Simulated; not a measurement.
# LiF6Ir, PBE +U: a self-consistent calculation at fixed positions

Program: an electronic-structure code (development build), plane waves with its own PAW datasets. The cell is a crystal's, with a point defect. It was generated, and needn't be a real material.

## Input

Lengths are in Å, energies in eV and positions fractional. Keys for the starting density, mixing and convergence are left out.

```yaml
crystal:
  lattice:
    - [2.521273, 4.362194, 0.057024]
    - [-2.530193, 4.367344, 0.02093]
    - [-2.49483, 1.497882, 4.540406]
  atoms:
    - { symbol: Li, position: [0.519367, 0.991807, 0.491275] }
    - { symbol: F, position: [0.976375, 0.054634, 0.968324] }
    - { symbol: Ir, position: [0.229324, 0.11779, 0.762598], spin: 1.0 }
    - { symbol: F, position: [0.646714, 0.450661, 0.767866] }
    - { symbol: F, position: [0.882402, 0.886189, 0.744601] }
    - { symbol: F, position: [0.709811, 0.921636, 0.215485] }
    - { symbol: F, position: [0.356966, 0.556786, 0.224341] }
    - { symbol: F, position: [0.135852, 0.113178, 0.231753] }
kpoints:
  mp_grid: { grid: [4, 5, 4], shift: [0.5, 0.0, 0.5] }
magnetization:
  spin_polarized: true
scf:
  occupations: { method: fermi_dirac }
  lower_state_search: "off"
hamiltonian:
  pseudopotentials: { kind: paw }
  xc: pbe
  hubbard:
    projectors: all-electron-ortho-atomic
    sites: [{ l: d, u_eff: 3.17, site: 2 }]
basis:
  ecutwfc: 420
```

## Result

- Free energy: -16970.6642 eV per cell, -2121.3330 eV per atom (its zero depends on the PAW datasets)
- Energy extrapolated to zero smearing: -16970.6153 eV per cell
- Valence electrons: 62
- k-points at the start of the run: 40
- Spin: collinear
- Total spin moment of the cell: about 0.1 μB

Electrons near each atom are the smooth valence density's integral over a sphere (radii in Å: Li 1.40, F 0.96, Ir 1.40). The spheres may overlap, only waves up to 11 Å⁻¹ are summed, and the values aren't ionic charges. The spin moments are the program's own, from other spheres that don't overlap.

| Atom | Electrons | Spin moment, μB |
|---|---|---|
| Li 1 | 3.95 | 0.00 |
| F 2 | 6.76 | -0.36 |
| Ir 3 | 15.73 | 0.85 |
| F 4 | 6.57 | -0.30 |
| F 5 | 6.56 | -0.21 |
| F 6 | 6.55 | -0.26 |
| F 7 | 6.54 | -0.18 |
| F 8 | 6.53 | -0.36 |

Eigenvalues of the Hubbard occupation matrices (spin up; spin down):

- Ir 3 5d: 0.56 0.95 0.97 0.99 0.99; 0.09 0.28 0.37 0.99 1.00

Long-wave Fourier components of the smooth valence density, as the integral over the cell of the density times exp(-iG·r), in electrons:

| h k l | d, Å | Re | Im |
|---|---|---|---|
| 0 0 1 | 4.545 | 8.33 | 7.65 |
| 1 0 0 | 4.185 | 4.84 | -5.51 |
| 0 1 1 | 4.162 | 11.3 | 2.12 |
| 1 1 0 | 4.135 | 3.50 | -6.86 |
| 1 1 1 | 3.706 | 15.8 | -2.68 |
| 0 1 0 | 3.688 | 18.8 | -6.31 |
| 1 0 -1 | 3.643 | 7.51 | -4.81 |
| 1 0 1 | 2.715 | 4.07 | 4.10 |
| 0 1 2 | 2.684 | 0.04 | 2.35 |
| 1 1 -1 | 2.663 | -0.09 | -1.25 |
| 1 -1 -1 | 2.526 | -10.5 | -3.69 |
| 1 2 1 | 2.524 | -3.65 | -4.73 |
| 2 1 0 | 2.519 | -10.9 | -0.16 |
| 1 1 2 | 2.331 | 4.81 | 4.21 |

This state isn't known to be the ground state.
